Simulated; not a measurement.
# O8Mg2Na4Si2, revPBE: a self-consistent calculation at fixed positions

Program: an electronic-structure code (development build), plane waves with its own PAW datasets. The cell is strained, with displaced atoms. It was generated, and needn't be a real material.

## Input

Lengths are in Å, energies in eV and positions fractional. Keys for the starting density, mixing and convergence are left out.

```yaml
crystal:
  lattice:
    - [7.26651, -0.053849, -0.081919]
    - [-0.042097, 5.543794, -0.137181]
    - [-0.058576, -0.131599, 5.342352]
  atoms:
    - { symbol: O, position: [0.726885, 0.613261, 0.444434] }
    - { symbol: O, position: [0.225194, 0.403448, 0.932778] }
    - { symbol: O, position: [0.273992, 0.721544, 0.305293] }
    - { symbol: O, position: [0.775741, 0.283215, 0.81027] }
    - { symbol: Mg, position: [0.002494, 0.194107, 0.987606] }
    - { symbol: Mg, position: [0.509552, 0.798963, 0.494907] }
    - { symbol: O, position: [0.942207, 0.199235, 0.361489] }
    - { symbol: O, position: [0.436052, 0.77583, 0.85947] }
    - { symbol: O, position: [0.553429, 0.144711, 0.435907] }
    - { symbol: O, position: [0.06252, 0.852376, 0.925576] }
    - { symbol: Na, position: [0.495906, 0.198307, 0.993036] }
    - { symbol: Na, position: [0.996777, 0.830725, 0.484586] }
    - { symbol: Na, position: [0.739281, 0.695838, 0.985727] }
    - { symbol: Na, position: [0.254861, 0.354718, 0.477854] }
    - { symbol: Si, position: [0.242229, 0.706898, 0.00462] }
    - { symbol: Si, position: [0.758615, 0.307027, 0.506234] }
kpoints:
  mp_grid: { grid: [3, 3, 4], shift: [0.5, 0.5, 0.0] }
magnetization:
  spin_polarized: false
scf:
  occupations: { method: fermi_dirac }
  lower_state_search: "off"
hamiltonian:
  pseudopotentials: { kind: paw }
  xc: revpbe
basis:
  ecutwfc: 420
```

## Result

- Free energy: -15649.3421 eV per cell, -978.0839 eV per atom (its zero depends on the PAW datasets)
- Energy extrapolated to zero smearing: -15649.3421 eV per cell
- Valence electrons: 112
- k-points at the start of the run: 19
- Spin: not polarised

Electrons near each atom are the smooth valence density's integral over a sphere (radii in Å: O 0.95, Mg 1.40, Na 1.40, Si 1.40). The spheres may overlap, only waves up to 11 Å⁻¹ are summed, and the values aren't ionic charges.

| Atom | Electrons |
|---|---|
| O 1 | 5.78 |
| O 2 | 5.80 |
| O 3 | 5.87 |
| O 4 | 5.85 |
| Mg 5 | 9.66 |
| Mg 6 | 9.74 |
| O 7 | 5.82 |
| O 8 | 5.81 |
| O 9 | 5.76 |
| O 10 | 5.87 |
| Na 11 | 8.37 |
| Na 12 | 8.46 |
| Na 13 | 8.29 |
| Na 14 | 8.33 |
| Si 15 | 6.99 |
| Si 16 | 6.16 |

Long-wave Fourier components of the smooth valence density, as the integral over the cell of the density times exp(-iG·r), in electrons:

| h k l | d, Å | Re | Im |
|---|---|---|---|
| 1 0 0 | 7.264 | -0.45 | -0.25 |
| 0 1 0 | 5.538 | 1.33 | 1.59 |
| 0 0 1 | 5.336 | -0.14 | 0.34 |
| 1 -1 0 | 4.438 | 1.55 | 8.64 |
| 1 1 0 | 4.371 | 3.04 | -3.85 |
| 1 0 -1 | 4.348 | 8.74 | -0.64 |
| 1 0 1 | 4.255 | 2.61 | -3.47 |
| 0 1 -1 | 3.942 | -0.93 | -7.26 |
| 0 1 1 | 3.751 | 1.36 | -8.80 |
| 2 0 0 | 3.632 | 8.03 | -0.59 |
| 1 1 -1 | 3.473 | -0.11 | -2.30 |
| 1 -1 1 | 3.457 | 2.24 | -2.73 |
| 1 -1 -1 | 3.370 | 0.95 | -1.48 |
| 1 1 1 | 3.297 | 3.74 | -1.98 |

This state isn't known to be the ground state.
